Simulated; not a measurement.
# Au2Ge2Lu2, r2SCAN: a self-consistent calculation at fixed positions

Program: an electronic-structure code (development build), plane waves with its own PAW datasets. The cell is a crystal's, with a point defect. It was generated, and needn't be a real material.

## Input

Lengths are in Å, energies in eV and positions fractional. Keys for the starting density, mixing and convergence are left out.

```yaml
crystal:
  lattice:
    - [4.376738, 0.059019, 0.101065]
    - [-2.137257, 3.780507, 0.014472]
    - [0.16424, 0.121979, 7.192571]
  atoms:
    - { symbol: Au, position: [0.313916, 0.673491, 0.282579] }
    - { symbol: Ge, position: [0.668136, 0.325985, 0.793529] }
    - { symbol: Lu, position: [0.002935, 0.001204, 0.999547] }
    - { symbol: Lu, position: [0.990023, 0.008578, 0.490349] }
    - { symbol: Au, position: [0.33092, 0.653367, 0.699257] }
    - { symbol: Ge, position: [0.666291, 0.326405, 0.221487] }
kpoints:
  mp_grid: { grid: [5, 5, 3], shift: [0.5, 0.0, 0.0] }
magnetization:
  spin_polarized: false
scf:
  occupations: { method: cold, width: 0.0841 }
  lower_state_search: "off"
hamiltonian:
  pseudopotentials: { kind: paw }
  xc: r2scan
basis:
  ecutwfc: 500
```

## Result

- Free energy: -64424.8930 eV per cell, -10737.4822 eV per atom (its zero depends on the PAW datasets)
- Energy extrapolated to zero smearing: -64424.8918 eV per cell
- Valence electrons: 116
- k-points at the start of the run: 38
- Spin: not polarised

Electrons near each atom are the smooth valence density's integral over a sphere (radii in Å: Au 1.40, Ge 1.40, Lu 1.40). The spheres may overlap, only waves up to 11 Å⁻¹ are summed, and the values aren't ionic charges.

| Atom | Electrons |
|---|---|
| Au 1 | 18.13 |
| Ge 2 | 13.12 |
| Lu 3 | 22.81 |
| Lu 4 | 22.88 |
| Au 5 | 18.05 |
| Ge 6 | 13.19 |

Long-wave Fourier components of the smooth valence density, as the integral over the cell of the density times exp(-iG·r), in electrons:

| h k l | d, Å | Re | Im |
|---|---|---|---|
| 0 0 1 | 7.184 | -3.13 | -2.09 |
| 1 0 0 | 3.834 | 15.5 | -5.30 |
| 0 1 0 | 3.807 | 14.1 | 3.27 |
| 1 -1 0 | 3.750 | 11.6 | 6.91 |
| 0 0 2 | 3.592 | -4.58 | 1.54 |
| 1 0 1 | 3.465 | 0.02 | 6.77 |
| 0 1 1 | 3.411 | 2.36 | -11.1 |
| 1 -1 1 | 3.356 | -0.35 | -10.3 |
| 0 1 -1 | 3.319 | 0.51 | -6.81 |
| 1 0 -1 | 3.306 | 1.42 | 10.3 |
| 1 -1 -1 | 3.294 | 2.38 | -13.3 |
| 1 0 2 | 2.698 | 44.9 | 5.63 |
| 0 1 2 | 2.657 | 51.1 | 0.99 |
| 1 -1 2 | 2.624 | 52.8 | 1.66 |

This state isn't known to be the ground state.
